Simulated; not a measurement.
# Sb2Au2Na4, PBE: a self-consistent calculation at fixed positions

Program: an electronic-structure code (development build), plane waves with its own PAW datasets. The cell is strained, with displaced atoms. It was generated, and needn't be a real material.

## Input

Lengths are in Å, energies in eV and positions fractional. Keys for the starting density, mixing and convergence are left out.

```yaml
crystal:
  lattice:
    - [4.792671, 3.901863, -0.048995]
    - [4.737312, -3.833934, -0.032843]
    - [0.051516, 0.012476, -6.051809]
  atoms:
    - { symbol: Sb, position: [0.241211, 0.784414, 0.733168] }
    - { symbol: Sb, position: [0.78014, 0.212156, 0.256365] }
    - { symbol: Au, position: [0.535269, 0.51278, 0.020448] }
    - { symbol: Au, position: [0.49169, 0.481936, 0.473567] }
    - { symbol: Na, position: [0.696753, 0.953196, 0.761068] }
    - { symbol: Na, position: [0.343889, 0.978222, 0.208576] }
    - { symbol: Na, position: [0.986699, 0.671878, 0.238731] }
    - { symbol: Na, position: [0.991363, 0.331474, 0.766321] }
kpoints:
  mp_grid: { grid: [3, 3, 3], shift: [0.5, 0.0, 0.5] }
magnetization:
  spin_polarized: false
scf:
  occupations: { method: fermi_dirac }
  lower_state_search: "off"
hamiltonian:
  pseudopotentials: { kind: paw }
  xc: pbe
basis:
  ecutwfc: 420
```

## Result

- Free energy: -45216.4839 eV per cell, -5652.0605 eV per atom (its zero depends on the PAW datasets)
- Energy extrapolated to zero smearing: -45216.4830 eV per cell
- Valence electrons: 104
- k-points at the start of the run: 14
- Spin: not polarised

Electrons near each atom are the smooth valence density's integral over a sphere (radii in Å: Sb 1.40, Au 1.40, Na 1.40). The spheres may overlap, only waves up to 11 Å⁻¹ are summed, and the values aren't ionic charges.

| Atom | Electrons |
|---|---|
| Sb 1 | 13.16 |
| Sb 2 | 13.28 |
| Au 3 | 17.87 |
| Au 4 | 17.91 |
| Na 5 | 8.22 |
| Na 6 | 8.23 |
| Na 7 | 8.20 |
| Na 8 | 8.20 |

Long-wave Fourier components of the smooth valence density, as the integral over the cell of the density times exp(-iG·r), in electrons:

| h k l | d, Å | Re | Im |
|---|---|---|---|
| 0 0 1 | 6.051 | 2.25 | -4.72 |
| 1 0 0 | 6.048 | -21.0 | 4.60 |
| 0 1 0 | 5.964 | -19.4 | 3.04 |
| 1 1 0 | 4.764 | 38.3 | -4.56 |
| 1 0 1 | 4.308 | 10.1 | 8.16 |
| 0 1 1 | 4.264 | -8.97 | 6.30 |
| 1 0 -1 | 4.248 | -9.64 | -0.59 |
| 0 1 -1 | 4.232 | 11.4 | -1.55 |
| 1 -1 0 | 3.868 | -4.02 | 0.04 |
| 1 1 1 | 3.775 | -1.15 | -12.2 |
| 1 1 -1 | 3.713 | -5.92 | -3.07 |
| 1 -1 1 | 3.265 | -18.0 | -2.54 |
| 1 -1 -1 | 3.253 | 17.0 | -0.62 |
| 0 0 2 | 3.026 | -20.6 | -2.28 |

This state isn't known to be the ground state.
